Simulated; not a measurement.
# Zn2Cd4Sn, r2SCANh: a self-consistent calculation at fixed positions

Program: an electronic-structure code (development build), plane waves with its own PAW datasets. The cell is a known structure type with other elements put in, then strained and with its atoms displaced. It was generated, and needn't be a real material.

## Input

Lengths are in Å, energies in eV and positions fractional. Keys for the starting density, mixing and convergence are left out.

```yaml
crystal:
  lattice:
    - [3.825161, -0.006386, 0.006676]
    - [-1.918111, 3.232769, 0.039882]
    - [-1.892895, 1.240668, 12.031691]
  atoms:
    - { symbol: Zn, position: [0.456716, 0.562477, 0.29539] }
    - { symbol: Zn, position: [0.557172, 0.428065, 0.709981] }
    - { symbol: Cd, position: [0.150861, 0.841542, 0.442983] }
    - { symbol: Cd, position: [0.870266, 0.152642, 0.566144] }
    - { symbol: Sn, position: [0.001305, 0.029411, 0.999839] }
    - { symbol: Cd, position: [0.259251, 0.711095, 0.855316] }
    - { symbol: Cd, position: [0.746773, 0.287465, 0.145766] }
kpoints:
  mp_grid: { grid: [4, 4, 1], shift: [0, 0, 0] }
magnetization:
  spin_polarized: false
scf:
  occupations: { method: gaussian, width: 0.1239 }
hamiltonian:
  pseudopotentials: { kind: paw }
  xc: r2scanh
basis:
  ecutwfc: 500
```

## Result

The hybrid ran on the mesh above. Its free energy and density were then corrected to a 6×6×2 mesh, by adding the change that an r2SCAN run showed between the two meshes.

- Free energy: -45758.1729 eV per cell, -6536.8818 eV per atom (its zero depends on the PAW datasets)
- Valence electrons: 118
- k-points at the start of the run: 10
- Spin: not polarised

Electrons near each atom are the smooth valence density's integral over a sphere (radii in Å: Zn 1.40, Cd 1.40, Sn 1.40). The spheres may overlap, only waves up to 11 Å⁻¹ are summed, and the values aren't ionic charges.

| Atom | Electrons |
|---|---|
| Zn 1 | 11.13 |
| Zn 2 | 11.17 |
| Cd 3 | 18.91 |
| Cd 4 | 18.92 |
| Sn 5 | 12.39 |
| Cd 6 | 18.88 |
| Cd 7 | 18.85 |

Long-wave Fourier components of the smooth valence density, as its integral over the cell times exp(-iG·r), in electrons:

| h k l | d, Å | Re | Im |
|---|---|---|---|
| 0 0 1 | 12.017 | -4.96 | 1.07 |
| 0 0 2 | 6.009 | 9.89 | -0.75 |
| 0 0 3 | 4.006 | -17.5 | 0.70 |
| 1 -1 -1 | 3.285 | 0.96 | 1.61 |
| 1 0 0 | 3.277 | 8.95 | -0.52 |
| 1 -1 0 | 3.236 | -13.6 | 1.89 |
| 1 0 -1 | 3.223 | -13.0 | 0.34 |
| 0 1 0 | 3.208 | 1.56 | -1.81 |
| 0 1 1 | 3.193 | -11.8 | -1.41 |
| 1 -1 -2 | 3.106 | -6.79 | 2.09 |
| 1 0 1 | 3.104 | 4.58 | 1.81 |
| 0 1 -1 | 3.014 | -0.11 | -2.55 |
| 0 0 4 | 3.004 | -6.69 | -0.27 |
| 1 -1 1 | 2.986 | -8.67 | 1.63 |

This state isn't known to be the ground state.
